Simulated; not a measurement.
# Cr4Ca2, PBE0: a self-consistent calculation at fixed positions

Program: an electronic-structure code (development build), plane waves with its own PAW datasets. The cell is a known structure type with other elements put in, at an estimated volume. It was generated, and needn't be a real material.

## Input

Lengths are in Å, energies in eV and positions fractional. Keys for the starting density, mixing and convergence are left out.

```yaml
crystal:
  lattice:
    - [0.0, 3.827221, 3.827221]
    - [3.827221, 0.0, 3.827221]
    - [3.827221, 3.827221, 0.0]
  atoms:
    - { symbol: Cr, position: [0.625, 0.625, 0.625], spin: 3.0 }
    - { symbol: Cr, position: [0.125, 0.625, 0.625], spin: 3.0 }
    - { symbol: Cr, position: [0.625, 0.625, 0.125], spin: 3.0 }
    - { symbol: Cr, position: [0.625, 0.125, 0.625], spin: 3.0 }
    - { symbol: Ca, position: [0.0, 0.0, 0.0] }
    - { symbol: Ca, position: [0.25, 0.25, 0.25] }
kpoints:
  mp_grid: { grid: [4, 4, 4], shift: [0, 0, 0] }
magnetization:
  spin_polarized: true
scf:
  occupations: { method: fermi_dirac }
hamiltonian:
  pseudopotentials: { kind: paw }
  xc: pbe0
basis:
  ecutwfc: 420
```

## Result

- Free energy: -17141.1783 eV per cell, -2856.8630 eV per atom (its zero depends on the PAW datasets)
- Energy extrapolated to zero smearing: -17141.1625 eV per cell
- Valence electrons: 76
- k-points at the start of the run: 8
- Spin: collinear
- Total spin moment of the cell: about 0.2 μB

Electrons near each atom are the smooth valence density's integral over a sphere (radii in Å: Cr 1.40, Ca 1.40). The spheres may overlap, only waves up to 11 Å⁻¹ are summed, and the values aren't ionic charges. The spin moments are the program's own, from other spheres that don't overlap.

| Atom | Electrons | Spin moment, μB |
|---|---|---|
| Cr 1 | 13.29 | -3.77 |
| Cr 2 | 13.29 | -3.77 |
| Cr 3 | 13.28 | 3.79 |
| Cr 4 | 13.28 | 3.79 |
| Ca 5 | 8.58 | 0.02 |
| Ca 6 | 8.58 | 0.02 |

Long-wave Fourier components of the smooth valence density, as its integral over the cell times exp(-iG·r), in electrons:

| h k l | d, Å | Re | Im |
|---|---|---|---|
| 0 0 1 | 4.419 | -8.93 | 8.93 |
| 0 1 0 | 4.419 | -8.93 | 8.93 |
| 1 0 0 | 4.419 | -8.92 | 8.92 |
| 1 1 1 | 4.419 | -8.92 | -8.92 |
| 0 1 -1 | 2.706 | 10.1 | 0.00 |
| 1 0 -1 | 2.706 | 10.3 | 0.00 |
| 1 1 2 | 2.706 | 10.3 | 0.00 |
| 1 2 1 | 2.706 | 10.3 | 0.00 |
| 1 -1 0 | 2.706 | 10.3 | 0.00 |
| 2 1 1 | 2.706 | 10.2 | 0.00 |
| 0 1 2 | 2.308 | 15.1 | 15.1 |
| 0 2 1 | 2.308 | 15.1 | 15.1 |
| 1 0 2 | 2.308 | 15.2 | 15.2 |
| 1 1 -1 | 2.308 | 15.2 | -15.2 |

This state isn't known to be the ground state.
